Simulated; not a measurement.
# Co2Sb2, LDA: a self-consistent calculation at fixed positions

Program: an electronic-structure code (development build), plane waves with its own PAW datasets. The cell is a known structure type with other elements put in, at an estimated volume. It was generated, and needn't be a real material.

## Input

Lengths are in Å, energies in eV and positions fractional. Keys for the starting density, mixing and convergence are left out.

```yaml
crystal:
  lattice:
    - [3.92728301, 0.0, 0.0]
    - [-1.9636415, 3.40112622, 0.0]
    - [0.0, 0.0, 5.12592694]
  atoms:
    - { symbol: Co, position: [0.0, 0.0, 0.0], spin: 3, spin_axis: [1.0, 0.0, 0.0] }
    - { symbol: Co, position: [0.0, 0.0, 0.5], spin: 3, spin_axis: [1.0, 0.0, 0.0] }
    - { symbol: Sb, position: [0.3333, 0.6667, 0.25] }
    - { symbol: Sb, position: [0.6666, 0.3333, 0.75] }
kpoints:
  mp_grid: { grid: [5, 5, 4], shift: [0.0, 0.0, 0.5] }
magnetization:
  noncollinear: true
  spin_orbit: false
  spin_spiral: { q: [0.0, 0.0, 0.0] }
scf:
  occupations: { method: fermi_dirac, width: 0.0209 }
hamiltonian:
  pseudopotentials: { kind: paw }
  xc: lda
basis:
  ecutwfc: 420
```

## Result

- Free energy: -22797.9803 eV per cell, -5699.4951 eV per atom (its zero depends on the PAW datasets)
- Energy extrapolated to zero smearing: -22797.9786 eV per cell
- Valence electrons: 64
- k-points at the start of the run: 18
- Spin: spinor wavefunctions, with every site's spin moment under 0.01 μB

Electrons near each atom are the smooth valence density's integral over a sphere (radii in Å: Co 1.39, Sb 1.40). The spheres may overlap, only waves up to 11 Å⁻¹ are summed, and the values aren't ionic charges.

| Atom | Electrons |
|---|---|
| Co 1 | 17.00 |
| Co 2 | 17.00 |
| Sb 3 | 13.30 |
| Sb 4 | 13.30 |

Long-wave Fourier components of the smooth valence density, as its integral over the cell times exp(-iG·r), in electrons:

| h k l | d, Å | Re | Im |
|---|---|---|---|
| 1 -1 0 | 3.401 | 17.1 | 0.00 |
| 1 0 0 | 3.401 | 17.1 | 0.00 |
| 0 1 0 | 3.401 | 17.1 | 0.00 |
| 1 0 1 | 2.834 | -14.6 | 0.00 |
| 1 0 -1 | 2.834 | 14.6 | 0.00 |
| 1 -1 1 | 2.834 | 14.6 | 0.00 |
| 1 -1 -1 | 2.834 | -14.6 | 0.00 |
| 0 1 1 | 2.834 | 14.6 | 0.00 |
| 0 1 -1 | 2.834 | -14.6 | 0.00 |
| 0 0 2 | 2.563 | 7.67 | 0.00 |
| 1 0 2 | 2.047 | 25.5 | 0.00 |
| 1 0 -2 | 2.047 | 25.5 | 0.00 |
| 1 -1 2 | 2.047 | 25.5 | 0.00 |
| 1 -1 -2 | 2.047 | 25.5 | 0.00 |

This state isn't known to be the ground state.
